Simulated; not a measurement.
# Rb2InNaF5, r2SCAN: a self-consistent calculation at fixed positions

Program: an electronic-structure code (development build), plane waves with its own PAW datasets. The cell is a crystal's, with a point defect. It was generated, and needn't be a real material.

## Input

Lengths are in Å, energies in eV and positions fractional. Keys for the starting density, mixing and convergence are left out.

```yaml
crystal:
  lattice:
    - [0.209523, 4.416026, 4.637084]
    - [4.23962, 0.166956, 4.679651]
    - [4.443001, 4.661975, -0.036426]
  atoms:
    - { symbol: Rb, position: [0.235689, 0.210708, 0.295562] }
    - { symbol: Rb, position: [0.713175, 0.778991, 0.752066] }
    - { symbol: In, position: [0.029016, 0.000835, 0.975322] }
    - { symbol: Na, position: [0.514857, 0.487149, 0.472853] }
    - { symbol: F, position: [0.739886, 0.241289, 0.253369] }
    - { symbol: F, position: [0.251112, 0.747689, 0.23753] }
    - { symbol: F, position: [0.21696, 0.79334, 0.751285] }
    - { symbol: F, position: [0.726086, 0.228192, 0.79427] }
    - { symbol: F, position: [0.234478, 0.240589, 0.764675] }
kpoints:
  mp_grid: { grid: [4, 4, 4], shift: [0.0, 0.5, 0.0] }
magnetization:
  spin_polarized: false
scf:
  occupations: { method: fermi_dirac }
  lower_state_search: "off"
hamiltonian:
  pseudopotentials: { kind: paw }
  xc: r2scan
total_charge: -1
basis:
  ecutwfc: 500
```

## Result

- Free energy: -17707.1579 eV per cell, -1967.4620 eV per atom (its zero depends on the PAW datasets)
- Energy extrapolated to zero smearing: -17707.1571 eV per cell
- Valence electrons: 76
- k-points at the start of the run: 32
- Spin: not polarised

Electrons near each atom are the smooth valence density's integral over a sphere (radii in Å: Rb 1.40, In 1.40, Na 1.40, F 0.96). The spheres may overlap, only waves up to 11 Å⁻¹ are summed, and the values aren't ionic charges.

| Atom | Electrons |
|---|---|
| Rb 1 | 7.48 |
| Rb 2 | 7.48 |
| In 3 | 11.93 |
| Na 4 | 8.56 |
| F 5 | 6.76 |
| F 6 | 6.74 |
| F 7 | 6.83 |
| F 8 | 6.73 |
| F 9 | 6.75 |

Long-wave Fourier components of the smooth valence density, as its integral over the cell times exp(-iG·r), in electrons:

| h k l | d, Å | Re | Im |
|---|---|---|---|
| 0 0 1 | 5.326 | 3.73 | 6.60 |
| 1 1 1 | 5.273 | 4.70 | -7.97 |
| 0 1 0 | 4.989 | 8.56 | -7.11 |
| 1 0 0 | 4.929 | 1.99 | -7.44 |
| 1 1 0 | 4.676 | 24.5 | -2.83 |
| 1 0 1 | 4.440 | 12.0 | 2.08 |
| 0 1 1 | 4.222 | 11.8 | 5.64 |
| 0 1 -1 | 3.248 | 17.6 | -4.08 |
| 1 1 2 | 3.216 | 6.44 | 2.65 |
| 2 1 1 | 3.192 | 17.6 | 0.14 |
| 1 2 1 | 3.138 | 17.5 | 3.87 |
| 1 0 -1 | 3.130 | 16.2 | -2.36 |
| 1 -1 0 | 2.924 | 5.72 | -3.81 |
| 1 1 -1 | 2.817 | 3.08 | 5.53 |

This state isn't known to be the ground state.
